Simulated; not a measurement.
# Yb2As2, a composed functional: a self-consistent calculation at fixed positions

Program: an electronic-structure code (development build), plane waves with its own PAW datasets. The cell is strained, with displaced atoms. It was generated, and needn't be a real material.

## Input

Lengths are in Å, energies in eV and positions fractional. Keys for the starting density, mixing and convergence are left out.

```yaml
crystal:
  lattice:
    - [-2.919886, 5.892814, 3.016204]
    - [2.82457, 0.024713, 2.871463]
    - [2.843069, 2.904892, 0.006214]
  atoms:
    - { symbol: Yb, position: [0.984911, 0.00132, 0.004307] }
    - { symbol: Yb, position: [0.507075, 0.459688, 0.994402] }
    - { symbol: As, position: [0.25722, 0.734267, 0.548267] }
    - { symbol: As, position: [0.729192, 0.266604, 0.516199] }
kpoints:
  mp_grid: { grid: [3, 5, 5], shift: [0.5, 0.5, 0.5] }
magnetization:
  spin_polarized: false
scf:
  occupations: { method: fermi_dirac, width: 0.0565 }
  lower_state_search: "off"
hamiltonian:
  pseudopotentials: { kind: paw }
  xc:
    exchange: { pbe: { weight: 1.0, kappa: 1.154, mu: 0.2738 } }
    correlation: pbe
basis:
  ecutwfc: 420
```

## Result

- Free energy: -37533.2228 eV per cell, -9383.3057 eV per atom (its zero depends on the PAW datasets)
- Energy extrapolated to zero smearing: -37533.1830 eV per cell
- Valence electrons: 78
- k-points at the start of the run: 38
- Spin: not polarised

Electrons near each atom are the smooth valence density's integral over a sphere (radii in Å: Yb 1.40, As 1.40). The spheres may overlap, only waves up to 11 Å⁻¹ are summed, and the values aren't ionic charges.

| Atom | Electrons |
|---|---|
| Yb 1 | 21.99 |
| Yb 2 | 22.13 |
| As 3 | 14.15 |
| As 4 | 14.30 |

Long-wave Fourier components of the smooth valence density, as its integral over the cell times exp(-iG·r), in electrons:

| h k l | d, Å | Re | Im |
|---|---|---|---|
| 1 0 0 | 6.816 | -2.52 | 2.95 |
| 1 0 1 | 3.484 | 4.08 | 0.68 |
| 0 1 0 | 3.454 | -1.71 | -4.63 |
| 0 1 1 | 3.435 | 0.74 | -5.65 |
| 2 0 0 | 3.408 | 13.3 | -0.10 |
| 1 1 1 | 3.333 | 13.0 | 8.76 |
| 0 0 1 | 3.325 | 13.7 | 4.49 |
| 1 -1 0 | 3.297 | 12.6 | -4.27 |
| 2 0 1 | 2.919 | 51.0 | -0.48 |
| 1 1 0 | 2.903 | 51.5 | 5.51 |
| 1 -1 -1 | 2.857 | 49.6 | 1.68 |
| 2 1 1 | 2.689 | 3.35 | -1.11 |
| 1 0 -1 | 2.658 | -0.28 | 2.99 |
| 2 -1 0 | 2.642 | 5.63 | 8.49 |

This state isn't known to be the ground state.
